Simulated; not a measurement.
# ScB11Si, PBE: a self-consistent calculation at fixed positions

Program: an electronic-structure code (development build), plane waves with its own PAW datasets. The cell is a crystal's, with a point defect. It was generated, and needn't be a real material.

## Input

Lengths are in Å, energies in eV and positions fractional. Keys for the starting density, mixing and convergence are left out.

```yaml
crystal:
  lattice:
    - [0.00455, 3.873365, 3.867404]
    - [3.885085, -0.006605, 3.878559]
    - [3.865892, 3.865327, 0.012588]
  atoms:
    - { symbol: Sc, position: [0.007755, 0.012357, 0.979679] }
    - { symbol: B, position: [0.830854, 0.492821, 0.513539] }
    - { symbol: Si, position: [0.827605, 0.507347, 0.154327] }
    - { symbol: B, position: [0.485149, 0.8393, 0.178364] }
    - { symbol: B, position: [0.489726, 0.858743, 0.493275] }
    - { symbol: B, position: [0.185186, 0.485359, 0.49381] }
    - { symbol: B, position: [0.51468, 0.149453, 0.482484] }
    - { symbol: B, position: [0.483908, 0.157897, 0.867169] }
    - { symbol: B, position: [0.151778, 0.514493, 0.813544] }
    - { symbol: B, position: [0.132251, 0.823751, 0.527826] }
    - { symbol: B, position: [0.506612, 0.504229, 0.83519] }
    - { symbol: B, position: [0.498838, 0.509966, 0.166607] }
    - { symbol: B, position: [0.856823, 0.14539, 0.496894] }
kpoints:
  mp_grid: { grid: [4, 4, 4], shift: [0.5, 0.0, 0.5] }
magnetization:
  spin_polarized: false
scf:
  occupations: { method: fermi_dirac }
  lower_state_search: "off"
hamiltonian:
  pseudopotentials: { kind: paw }
  xc: pbe
basis:
  ecutwfc: 420
```

## Result

- Free energy: -4485.2458 eV per cell, -345.0189 eV per atom (its zero depends on the PAW datasets)
- Energy extrapolated to zero smearing: -4485.2115 eV per cell
- Valence electrons: 48
- k-points at the start of the run: 32
- Spin: not polarised

Electrons near each atom are the smooth valence density's integral over a sphere (radii in Å: Sc 1.40, B 1.15, Si 1.40). The spheres may overlap, only waves up to 11 Å⁻¹ are summed, and the values aren't ionic charges.

| Atom | Electrons |
|---|---|
| Sc 1 | 9.45 |
| B 2 | 3.21 |
| Si 3 | 5.00 |
| B 4 | 3.43 |
| B 5 | 3.21 |
| B 6 | 3.28 |
| B 7 | 3.21 |
| B 8 | 2.98 |
| B 9 | 3.52 |
| B 10 | 3.38 |
| B 11 | 3.10 |
| B 12 | 3.52 |
| B 13 | 3.27 |

Long-wave Fourier components of the smooth valence density, as its integral over the cell times exp(-iG·r), in electrons:

| h k l | d, Å | Re | Im |
|---|---|---|---|
| 0 1 0 | 4.484 | 2.44 | -0.26 |
| 1 1 1 | 4.474 | 2.17 | -0.58 |
| 1 0 0 | 4.467 | 2.46 | -0.39 |
| 0 0 1 | 4.454 | 2.11 | 0.85 |
| 0 1 1 | 3.873 | 6.46 | -0.06 |
| 1 0 1 | 3.873 | 6.82 | 1.91 |
| 1 1 0 | 3.867 | 7.13 | -0.91 |
| 1 2 1 | 2.745 | 2.20 | -0.49 |
| 1 -1 0 | 2.744 | 2.37 | 0.47 |
| 2 1 1 | 2.737 | 1.50 | 0.04 |
| 0 1 -1 | 2.736 | 2.44 | -0.58 |
| 1 1 2 | 2.733 | 1.92 | 0.35 |
| 1 0 -1 | 2.728 | 1.80 | -2.21 |
| 0 2 1 | 2.341 | 6.48 | -0.11 |

This state isn't known to be the ground state.
